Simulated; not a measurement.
# Pd2Si2La, PBE: a self-consistent calculation at fixed positions

Program: an electronic-structure code (development build), plane waves with its own PAW datasets. The cell is strained, with displaced atoms. It was generated, and needn't be a real material.

## Input

Lengths are in Å, energies in eV and positions fractional. Keys for the starting density, mixing and convergence are left out.

```yaml
crystal:
  lattice:
    - [-0.008515, 4.251458, 0.010148]
    - [4.195369, -0.008515, 0.013167]
    - [2.078195, 2.109732, -4.905326]
  atoms:
    - { symbol: Pd, position: [0.726357, 0.241196, 0.516061] }
    - { symbol: Pd, position: [0.269942, 0.778983, 0.460529] }
    - { symbol: Si, position: [0.406276, 0.417807, 0.223449] }
    - { symbol: Si, position: [0.632234, 0.621233, 0.755724] }
    - { symbol: La, position: [0.996493, 0.996892, 0.024958] }
kpoints:
  mp_grid: { grid: [5, 5, 4], shift: [0.0, 0.0, 0.0] }
magnetization:
  spin_polarized: false
scf:
  occupations: { method: fermi_dirac }
  lower_state_search: "off"
hamiltonian:
  pseudopotentials: { kind: paw }
  xc: pbe
basis:
  ecutwfc: 420
```

## Result

- Free energy: -21471.6394 eV per cell, -4294.3279 eV per atom (its zero depends on the PAW datasets)
- Energy extrapolated to zero smearing: -21471.5945 eV per cell
- Valence electrons: 55
- k-points at the start of the run: 51
- Spin: not polarised

Electrons near each atom are the smooth valence density's integral over a sphere (radii in Å: Pd 1.40, Si 1.40, La 1.40). The spheres may overlap, only waves up to 11 Å⁻¹ are summed, and the values aren't ionic charges.

| Atom | Electrons |
|---|---|
| Pd 1 | 17.55 |
| Pd 2 | 17.57 |
| Si 3 | 3.80 |
| Si 4 | 3.69 |
| La 5 | 8.29 |

Long-wave Fourier components of the smooth valence density, as the integral over the cell of the density times exp(-iG·r), in electrons:

| h k l | d, Å | Re | Im |
|---|---|---|---|
| 0 0 1 | 4.917 | -22.0 | -3.31 |
| 1 0 0 | 3.909 | -0.86 | 0.44 |
| 1 0 1 | 3.896 | 1.94 | -0.71 |
| 0 1 0 | 3.868 | 6.00 | 0.28 |
| 0 1 1 | 3.850 | 4.69 | -0.62 |
| 1 -1 0 | 2.992 | -17.1 | -1.74 |
| 1 1 1 | 2.980 | -17.1 | -1.36 |
| 1 0 -1 | 2.602 | 9.93 | 0.01 |
| 0 1 -1 | 2.591 | -2.34 | 1.22 |
| 1 0 2 | 2.590 | 7.85 | -0.16 |
| 0 1 2 | 2.575 | -1.05 | -1.25 |
| 1 1 0 | 2.557 | 22.6 | -0.94 |
| 1 -1 1 | 2.557 | 22.7 | 2.52 |
| 1 -1 -1 | 2.555 | 22.6 | 0.48 |

This state isn't known to be the ground state.
